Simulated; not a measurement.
# In2Nd2Co2, r2SCAN: a self-consistent calculation at fixed positions

Program: an electronic-structure code (development build), plane waves with its own PAW datasets. The cell is a known structure type with other elements put in, at an estimated volume. It was generated, and needn't be a real material.

## Input

Lengths are in Å, energies in eV and positions fractional. Keys for the starting density, mixing and convergence are left out.

```yaml
crystal:
  lattice:
    - [4.261554, 0.0, 0.0]
    - [0.0, 4.261554, 0.0]
    - [0.0, 0.0, 6.984214]
  atoms:
    - { symbol: In, position: [0.0, 0.5, 0.81] }
    - { symbol: In, position: [0.5, 0.0, 0.19] }
    - { symbol: Nd, position: [0.0, 0.5, 0.31] }
    - { symbol: Nd, position: [0.5, 0.0, 0.69] }
    - { symbol: Co, position: [0.0, 0.0, 0.0] }
    - { symbol: Co, position: [0.5, 0.5, 0.0] }
kpoints:
  mp_grid: { grid: [4, 4, 3], shift: [0.5, 0.5, 0.0] }
magnetization:
  spin_polarized: false
scf:
  occupations: { method: fermi_dirac }
  lower_state_search: "off"
hamiltonian:
  pseudopotentials: { kind: paw }
  xc: r2scan
basis:
  ecutwfc: 500
```

## Result

- Free energy: -36172.0241 eV per cell, -6028.6707 eV per atom (its zero depends on the PAW datasets)
- Energy extrapolated to zero smearing: -36171.6450 eV per cell
- Valence electrons: 88
- k-points at the start of the run: 6
- Spin: not polarised

Electrons near each atom are the smooth valence density's integral over a sphere (radii in Å: In 1.40, Nd 1.40, Co 1.39). The spheres may overlap, only waves up to 11 Å⁻¹ are summed, and the values aren't ionic charges.

| Atom | Electrons |
|---|---|
| In 1 | 11.91 |
| In 2 | 11.91 |
| Nd 3 | 11.54 |
| Nd 4 | 11.54 |
| Co 5 | 16.82 |
| Co 6 | 16.82 |

Long-wave Fourier components of the smooth valence density, as its integral over the cell times exp(-iG·r), in electrons:

| h k l | d, Å | Re | Im |
|---|---|---|---|
| 0 0 1 | 6.984 | 31.9 | 0.00 |
| 0 1 1 | 3.638 | 0.00 | -1.43 |
| 0 1 -1 | 3.638 | 0.00 | 1.43 |
| 1 0 1 | 3.638 | 0.00 | 1.43 |
| 1 0 -1 | 3.638 | 0.00 | -1.43 |
| 0 0 2 | 3.492 | 3.06 | 0.00 |
| 1 1 0 | 3.013 | -2.93 | 0.00 |
| 1 -1 0 | 3.013 | -2.93 | 0.00 |
| 1 1 1 | 2.767 | 23.3 | 0.00 |
| 1 1 -1 | 2.767 | 23.3 | 0.00 |
| 1 -1 1 | 2.767 | 23.3 | 0.00 |
| 1 -1 -1 | 2.767 | 23.3 | 0.00 |
| 0 1 2 | 2.701 | 0.00 | -17.0 |
| 0 1 -2 | 2.701 | 0.00 | 17.0 |

A later search on this cell and these settings reached a state 4.9 meV per atom lower, so the state above isn't the ground state.
